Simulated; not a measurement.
# Sm6Ge10, PBE: a self-consistent calculation at fixed positions

Program: an electronic-structure code (development build), plane waves with its own PAW datasets. The cell is strained, with displaced atoms. It was generated, and needn't be a real material.

## Input

Lengths are in Å, energies in eV and positions fractional. Keys for the starting density, mixing and convergence are left out.

```yaml
crystal:
  lattice:
    - [-6.0763, -0.087271, -0.085324]
    - [3.139715, 0.288708, 6.812588]
    - [3.168994, 9.008892, 0.351341]
  atoms:
    - { symbol: Sm, position: [0.99836, 0.998211, 0.003659] }
    - { symbol: Sm, position: [0.26048, 0.499748, 0.505033] }
    - { symbol: Sm, position: [0.575249, 0.5117, 0.160535] }
    - { symbol: Sm, position: [0.93337, 0.514848, 0.83846] }
    - { symbol: Sm, position: [0.348925, 0.010086, 0.663935] }
    - { symbol: Sm, position: [0.666936, 0.014354, 0.336672] }
    - { symbol: Ge, position: [0.448218, 0.888616, 0.000594] }
    - { symbol: Ge, position: [0.700036, 0.394149, 0.497925] }
    - { symbol: Ge, position: [0.938477, 0.315268, 0.143283] }
    - { symbol: Ge, position: [0.387305, 0.321507, 0.858317] }
    - { symbol: Ge, position: [0.768825, 0.817055, 0.638813] }
    - { symbol: Ge, position: [0.045083, 0.811073, 0.361898] }
    - { symbol: Ge, position: [0.185805, 0.679488, 0.173814] }
    - { symbol: Ge, position: [0.482889, 0.668099, 0.822932] }
    - { symbol: Ge, position: [0.908421, 0.170639, 0.674349] }
    - { symbol: Ge, position: [0.261704, 0.169126, 0.328422] }
kpoints:
  mp_grid: { grid: [4, 3, 2], shift: [0.0, 0.5, 0.0] }
magnetization:
  spin_polarized: false
scf:
  occupations: { method: fermi_dirac }
  lower_state_search: "off"
hamiltonian:
  pseudopotentials: { kind: paw }
  xc: pbe
basis:
  ecutwfc: 420
```

## Result

- Free energy: -92400.7281 eV per cell, -5775.0455 eV per atom (its zero depends on the PAW datasets)
- Energy extrapolated to zero smearing: -92398.3611 eV per cell
- Valence electrons: 236
- k-points at the start of the run: 14
- Spin: not polarised

Electrons near each atom are the smooth valence density's integral over a sphere (radii in Å: Sm 1.40, Ge 1.40). The spheres may overlap, only waves up to 11 Å⁻¹ are summed, and the values aren't ionic charges.

| Atom | Electrons |
|---|---|
| Sm 1 | 13.73 |
| Sm 2 | 13.73 |
| Sm 3 | 13.72 |
| Sm 4 | 13.72 |
| Sm 5 | 13.73 |
| Sm 6 | 13.71 |
| Ge 7 | 12.94 |
| Ge 8 | 12.95 |
| Ge 9 | 13.00 |
| Ge 10 | 12.98 |
| Ge 11 | 13.03 |
| Ge 12 | 12.96 |
| Ge 13 | 13.07 |
| Ge 14 | 13.12 |
| Ge 15 | 13.10 |
| Ge 16 | 13.09 |

Long-wave Fourier components of the smooth valence density, as its integral over the cell times exp(-iG·r), in electrons:

| h k l | d, Å | Re | Im |
|---|---|---|---|
| 0 0 1 | 8.946 | -0.47 | 0.17 |
| 0 1 0 | 6.756 | -0.34 | 1.25 |
| 0 1 1 | 5.582 | -5.63 | 7.78 |
| 1 -1 -1 | 5.426 | 6.99 | -1.87 |
| 1 -1 0 | 5.261 | 1.82 | 6.37 |
| 1 0 0 | 5.247 | 0.27 | -5.85 |
| 1 0 -1 | 5.237 | 6.33 | 2.82 |
| 0 1 -1 | 5.218 | -4.89 | 10.3 |
| 0 0 2 | 4.473 | -10.4 | -1.07 |
| 1 -1 -2 | 4.196 | -18.7 | -10.8 |
| 1 0 1 | 4.044 | -11.1 | -19.2 |
| 1 0 -2 | 4.029 | -17.0 | 11.9 |
| 1 -1 1 | 3.975 | -12.4 | 18.3 |
| 0 1 2 | 3.856 | 0.37 | -0.32 |

This state isn't known to be the ground state.
